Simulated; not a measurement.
# Ni4USn, r2SCAN: a self-consistent calculation at fixed positions

Program: an electronic-structure code (development build), plane waves with its own PAW datasets. The cell matches entry 1523276 of the Crystallography Open Database, at 1.026 times its volume per atom.

## Input

Lengths are in Å, energies in eV and positions fractional. Keys for the starting density, mixing and convergence are left out.

```yaml
crystal:
  lattice:
    - [0.0, 3.52169, 3.52169]
    - [3.52169, 0.0, 3.52169]
    - [3.52169, 3.52169, 0.0]
  atoms:
    - { symbol: Ni, position: [0.625, 0.625, 0.625] }
    - { symbol: Ni, position: [0.125, 0.625, 0.625] }
    - { symbol: Ni, position: [0.625, 0.625, 0.125] }
    - { symbol: Ni, position: [0.625, 0.125, 0.625] }
    - { symbol: U, position: [0.0, 0.0, 0.0] }
    - { symbol: Sn, position: [0.25, 0.25, 0.25] }
kpoints:
  mp_grid: { grid: [5, 5, 5], shift: [0.0, 0.0, 0.0] }
magnetization:
  spin_polarized: false
scf:
  occupations: { method: fermi_dirac }
  lower_state_search: standard
hamiltonian:
  pseudopotentials: { kind: paw }
  xc: r2scan
basis:
  ecutwfc: 500
```

## Result

- Free energy: -43519.9313 eV per cell, -7253.3219 eV per atom (its zero depends on the PAW datasets)
- Energy extrapolated to zero smearing: -43519.7773 eV per cell
- Valence electrons: 100
- k-points at the start of the run: 10
- Spin: not polarised

Electrons near each atom are the smooth valence density's integral over a sphere (radii in Å: Ni 1.38, U 1.40, Sn 1.40). The spheres may overlap, only waves up to 11 Å⁻¹ are summed, and the values aren't ionic charges.

| Atom | Electrons |
|---|---|
| Ni 1 | 17.91 |
| Ni 2 | 17.91 |
| Ni 3 | 17.91 |
| Ni 4 | 17.91 |
| U 5 | 10.85 |
| Sn 6 | 12.30 |

Long-wave Fourier components of the smooth valence density, as the integral over the cell of the density times exp(-iG·r), in electrons:

| h k l | d, Å | Re | Im |
|---|---|---|---|
| 0 1 0 | 4.066 | -13.6 | 11.6 |
| 1 0 0 | 4.066 | -13.6 | 11.6 |
| 0 0 1 | 4.066 | -13.6 | 11.6 |
| 1 1 1 | 4.066 | -13.6 | -11.6 |
| 1 1 0 | 3.522 | -2.40 | 0.00 |
| 0 1 1 | 3.522 | -2.40 | 0.00 |
| 1 0 1 | 3.522 | -2.40 | 0.00 |
| 1 -1 0 | 2.490 | 10.5 | 0.00 |
| 0 1 -1 | 2.490 | 10.5 | 0.00 |
| 1 0 -1 | 2.490 | 10.5 | 0.00 |
| 1 2 1 | 2.490 | 10.5 | 0.00 |
| 2 1 1 | 2.490 | 10.5 | 0.00 |
| 1 1 2 | 2.490 | 10.5 | 0.00 |
| 0 2 1 | 2.124 | 17.9 | 21.2 |

This state isn't known to be the ground state. Spin polarisation was switched off, and a magnetic state may lie much lower.
